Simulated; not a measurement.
# Lu12Br12O12, r2SCAN: a self-consistent calculation at fixed positions

Program: an electronic-structure code (development build), plane waves with its own PAW datasets. The cell is a slab in vacuum. It was generated, and needn't be a real material.

## Input

Lengths are in Å, energies in eV and positions fractional. Keys for the starting density, mixing and convergence are left out.

```yaml
crystal:
  lattice:
    - [8.483693, 0.0, 0.0]
    - [0.004763, -3.706579, 0.0]
    - [0.0, 0.0, 38.11378782]
  atoms:
    - { symbol: Lu, position: [0.367258, 0.757984, 0.22345989] }
    - { symbol: Lu, position: [0.380219, 0.774742, 0.32385891] }
    - { symbol: Lu, position: [0.392378, 0.792182, 0.42356598] }
    - { symbol: Lu, position: [0.400428, 0.792361, 0.52455186] }
    - { symbol: Lu, position: [0.407629, 0.806491, 0.62733838] }
    - { symbol: Lu, position: [0.428857, 0.82936, 0.72689674] }
    - { symbol: Lu, position: [0.641737, 0.253245, 0.27487898] }
    - { symbol: Lu, position: [0.658261, 0.271419, 0.37247016] }
    - { symbol: Lu, position: [0.657501, 0.294362, 0.47472682] }
    - { symbol: Lu, position: [0.670232, 0.303404, 0.57773152] }
    - { symbol: Lu, position: [0.686402, 0.30515, 0.67452657] }
    - { symbol: Lu, position: [0.690396, 0.343648, 0.77686694] }
    - { symbol: Br, position: [0.177144, 0.265327, 0.2726206] }
    - { symbol: Br, position: [0.186787, 0.278403, 0.37536972] }
    - { symbol: Br, position: [0.195892, 0.305943, 0.47511776] }
    - { symbol: Br, position: [0.216821, 0.28781, 0.57514186] }
    - { symbol: Br, position: [0.225959, 0.314852, 0.67674576] }
    - { symbol: Br, position: [0.228807, 0.334709, 0.77698359] }
    - { symbol: Br, position: [0.834675, 0.737663, 0.22301641] }
    - { symbol: Br, position: [0.836128, 0.760866, 0.32474676] }
    - { symbol: Br, position: [0.856753, 0.789275, 0.42363455] }
    - { symbol: Br, position: [0.863479, 0.804187, 0.52685743] }
    - { symbol: Br, position: [0.871994, 0.803237, 0.62747374] }
    - { symbol: Br, position: [0.880889, 0.825341, 0.72525728] }
    - { symbol: O, position: [0.511492, 0.25536, 0.22365848] }
    - { symbol: O, position: [0.515951, 0.259233, 0.32387583] }
    - { symbol: O, position: [0.520447, 0.282543, 0.42432204] }
    - { symbol: O, position: [0.5359, 0.321004, 0.5250746] }
    - { symbol: O, position: [0.548234, 0.30829, 0.62478613] }
    - { symbol: O, position: [0.54779, 0.331814, 0.72549772] }
    - { symbol: O, position: [0.498392, 0.760029, 0.27493864] }
    - { symbol: O, position: [0.520415, 0.79165, 0.37471874] }
    - { symbol: O, position: [0.524438, 0.795464, 0.47539115] }
    - { symbol: O, position: [0.541419, 0.813608, 0.57624701] }
    - { symbol: O, position: [0.551782, 0.8128, 0.67715541] }
    - { symbol: O, position: [0.558756, 0.832081, 0.77682063] }
kpoints:
  mp_grid: { grid: [2, 5, 1], shift: [0.5, 0.5, 0.0] }
magnetization:
  spin_polarized: false
scf:
  occupations: { method: fermi_dirac }
  lower_state_search: "off"
hamiltonian:
  pseudopotentials: { kind: paw }
  xc: r2scan
efield:
  axis: 3
  dipole_correction: true
basis:
  ecutwfc: 500
```

## Result

- Free energy: -217336.7591 eV per cell, -6037.1322 eV per atom (its zero depends on the PAW datasets)
- Energy extrapolated to zero smearing: -217336.7573 eV per cell
- Valence electrons: 456
- k-points at the start of the run: 5
- Spin: not polarised

Electrons near each atom are the smooth valence density's integral over a sphere (radii in Å: Lu 1.40, Br 1.40, O 0.95). The spheres may overlap, only waves up to 11 Å⁻¹ are summed, and the values aren't ionic charges.

| Atom | Electrons |
|---|---|
| Lu 1 | 22.81 |
| Lu 2 | 23.03 |
| Lu 3 | 23.04 |
| Lu 4 | 23.02 |
| Lu 5 | 22.93 |
| Lu 6 | 23.11 |
| Lu 7 | 22.96 |
| Lu 8 | 22.97 |
| Lu 9 | 23.00 |
| Lu 10 | 23.10 |
| Lu 11 | 22.98 |
| Lu 12 | 22.86 |
| Br 13 | 6.11 |
| Br 14 | 6.13 |
| Br 15 | 6.13 |
| Br 16 | 6.14 |
| Br 17 | 6.14 |
| Br 18 | 6.08 |
| Br 19 | 6.08 |
| Br 20 | 6.16 |
| Br 21 | 6.13 |
| Br 22 | 6.12 |
| Br 23 | 6.15 |
| Br 24 | 6.11 |
| O 25 | 5.68 |
| O 26 | 5.85 |
| O 27 | 5.83 |
| O 28 | 5.83 |
| O 29 | 5.86 |
| O 30 | 5.83 |
| O 31 | 5.82 |
| O 32 | 5.83 |
| O 33 | 5.84 |
| O 34 | 5.82 |
| O 35 | 5.84 |
| O 36 | 5.73 |

Long-wave Fourier components of the smooth valence density, as the integral over the cell of the density times exp(-iG·r), in electrons:

| h k l | d, Å | Re | Im |
|---|---|---|---|
| 0 0 1 | 38.114 | -228 | 0.16 |
| 0 0 2 | 19.057 | -74.6 | 0.16 |
| 0 0 3 | 12.705 | 48.4 | 0.12 |
| 0 0 4 | 9.528 | 56.1 | -0.45 |
| 1 0 0 | 8.484 | -215 | 43.6 |
| 1 0 1 | 8.281 | 81.1 | -18.0 |
| 1 0 -1 | 8.281 | 139 | -26.4 |
| 1 0 2 | 7.750 | 33.5 | -8.06 |
| 1 0 -2 | 7.750 | 31.9 | -7.50 |
| 0 0 5 | 7.623 | 2.91 | -0.91 |
| 1 0 3 | 7.055 | -10.8 | 6.14 |
| 1 0 -3 | 7.055 | -37.7 | 10.1 |
| 0 0 6 | 6.352 | -35.9 | 2.53 |
| 1 0 4 | 6.336 | -15.3 | 1.09 |

This state isn't known to be the ground state.
